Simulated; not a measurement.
# Si2Li2Ga2, PBE: a self-consistent calculation at fixed positions

Program: an electronic-structure code (development build), plane waves with its own PAW datasets. The cell is strained, with displaced atoms. It was generated, and needn't be a real material.

## Input

Lengths are in Å, energies in eV and positions fractional. Keys for the starting density, mixing and convergence are left out.

```yaml
crystal:
  lattice:
    - [-2.956782, 6.049951, 3.100609]
    - [3.012081, -0.012058, 3.180023]
    - [3.030375, 3.076948, -0.030351]
  atoms:
    - { symbol: Si, position: [0.239444, 0.718534, 0.509565] }
    - { symbol: Si, position: [0.742516, 0.277621, 0.524011] }
    - { symbol: Li, position: [0.990663, 0.94392, 0.030196] }
    - { symbol: Li, position: [0.483328, 0.492014, 0.00043] }
    - { symbol: Ga, position: [0.122348, 0.421918, 0.252047] }
    - { symbol: Ga, position: [0.616865, 0.87259, 0.257797] }
kpoints:
  mp_grid: { grid: [3, 5, 5], shift: [0.5, 0.5, 0.0] }
magnetization:
  spin_polarized: false
scf:
  occupations: { method: fermi_dirac }
  lower_state_search: "off"
hamiltonian:
  pseudopotentials: { kind: paw }
  xc: pbe
basis:
  ecutwfc: 420
```

## Result

- Free energy: -9247.2517 eV per cell, -1541.2086 eV per atom (its zero depends on the PAW datasets)
- Energy extrapolated to zero smearing: -9247.2437 eV per cell
- Valence electrons: 40
- k-points at the start of the run: 38
- Spin: not polarised

Electrons near each atom are the smooth valence density's integral over a sphere (radii in Å: Si 1.40, Li 1.40, Ga 1.40). The spheres may overlap, only waves up to 11 Å⁻¹ are summed, and the values aren't ionic charges.

| Atom | Electrons |
|---|---|
| Si 1 | 3.13 |
| Si 2 | 3.08 |
| Li 3 | 2.70 |
| Li 4 | 2.69 |
| Ga 5 | 12.10 |
| Ga 6 | 12.02 |

Long-wave Fourier components of the smooth valence density, as the integral over the cell of the density times exp(-iG·r), in electrons:

| h k l | d, Å | Re | Im |
|---|---|---|---|
| 1 0 0 | 7.009 | -0.21 | -0.42 |
| 0 1 0 | 3.817 | -2.69 | 3.12 |
| 1 0 1 | 3.727 | -0.18 | -0.50 |
| 0 1 1 | 3.660 | 2.95 | 1.73 |
| 0 0 1 | 3.593 | 0.08 | -19.9 |
| 1 -1 0 | 3.563 | -2.66 | 18.6 |
| 1 1 1 | 3.548 | 3.49 | 20.2 |
| 2 0 0 | 3.504 | 2.13 | -19.3 |
| 1 1 0 | 3.175 | -12.4 | 3.20 |
| 2 0 1 | 3.053 | -12.5 | -0.41 |
| 1 -1 -1 | 3.007 | -12.0 | -3.48 |
| 1 0 -1 | 2.844 | 0.51 | -0.13 |
| 2 1 1 | 2.829 | 1.45 | -2.26 |
| 2 -1 0 | 2.778 | -1.53 | 0.46 |

This state isn't known to be the ground state.
